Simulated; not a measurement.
# LiBO4SiCu2Al4, a composed functional: a self-consistent calculation at fixed positions

Program: an electronic-structure code (development build), plane waves with its own PAW datasets. The cell is a stack of two films. It was generated, and needn't be a real material.

## Input

Lengths are in Å, energies in eV and positions fractional. Keys for the starting density, mixing and convergence are left out.

```yaml
crystal:
  lattice:
    - [4.677077, 0.03647, 0.00949]
    - [2.277368, -4.141735, 0.009155]
    - [0.017568, -0.009311, 8.619631]
  atoms:
    - { symbol: Li, position: [0.144991, 0.71133, 0.062489] }
    - { symbol: B, position: [0.158407, 0.66017, 0.384393] }
    - { symbol: O, position: [0.971358, 0.385117, 0.007153] }
    - { symbol: O, position: [0.102002, 0.264351, 0.260209] }
    - { symbol: O, position: [0.516694, 0.705298, 0.206386] }
    - { symbol: O, position: [0.805941, 0.056241, 0.136025] }
    - { symbol: Si, position: [0.469205, 0.996746, 0.265831] }
    - { symbol: Cu, position: [0.787564, 0.864149, 0.758902] }
    - { symbol: Cu, position: [0.761381, 0.329544, 0.781081] }
    - { symbol: Al, position: [0.261275, 0.345983, 0.66984] }
    - { symbol: Al, position: [0.007644, 0.9688, 0.510704] }
    - { symbol: Al, position: [0.278425, 0.86838, 0.885946] }
    - { symbol: Al, position: [0.612834, 0.658546, 0.500396] }
kpoints:
  mp_grid: { grid: [5, 4, 2], shift: [0.5, 0.5, 0.0] }
magnetization:
  spin_polarized: false
scf:
  occupations: { method: fermi_dirac }
  lower_state_search: "off"
hamiltonian:
  pseudopotentials: { kind: paw }
  xc: { exchange: r2scan, correlation: pbe }
basis:
  ecutwfc: 500
```

## Result

- Free energy: -18683.5294 eV per cell, -1437.1946 eV per atom (its zero depends on the PAW datasets)
- Energy extrapolated to zero smearing: -18683.4605 eV per cell
- Valence electrons: 84
- k-points at the start of the run: 20
- Spin: not polarised

Electrons near each atom are the smooth valence density's integral over a sphere (radii in Å: Li 1.40, B 1.15, O 0.95, Si 1.40, Cu 1.40, Al 1.40). The spheres may overlap, only waves up to 11 Å⁻¹ are summed, and the values aren't ionic charges.

| Atom | Electrons |
|---|---|
| Li 1 | 3.71 |
| B 2 | 2.57 |
| O 3 | 5.37 |
| O 4 | 5.70 |
| O 5 | 5.97 |
| O 6 | 5.51 |
| Si 7 | 6.79 |
| Cu 8 | 18.92 |
| Cu 9 | 18.86 |
| Al 10 | 2.10 |
| Al 11 | 2.69 |
| Al 12 | 1.98 |
| Al 13 | 2.12 |

Long-wave Fourier components of the smooth valence density, as its integral over the cell times exp(-iG·r), in electrons:

| h k l | d, Å | Re | Im |
|---|---|---|---|
| 0 0 1 | 8.620 | 11.4 | 17.8 |
| 0 0 2 | 4.310 | -35.0 | 0.93 |
| 0 1 0 | 4.159 | 3.08 | -2.37 |
| 1 0 0 | 4.116 | 11.4 | 30.2 |
| 1 1 0 | 4.037 | 3.08 | -2.57 |
| 0 1 1 | 3.749 | 0.33 | -3.86 |
| 0 1 -1 | 3.743 | -3.67 | -4.91 |
| 1 0 1 | 3.718 | -24.9 | 11.6 |
| 1 0 -1 | 3.711 | 35.2 | 2.83 |
| 1 1 1 | 3.663 | -6.77 | 1.37 |
| 1 1 -1 | 3.650 | 11.2 | -7.34 |
| 0 1 2 | 2.996 | -2.40 | -3.30 |
| 0 1 -2 | 2.990 | -10.7 | 5.49 |
| 1 0 2 | 2.980 | 0.14 | -24.4 |

This state isn't known to be the ground state.
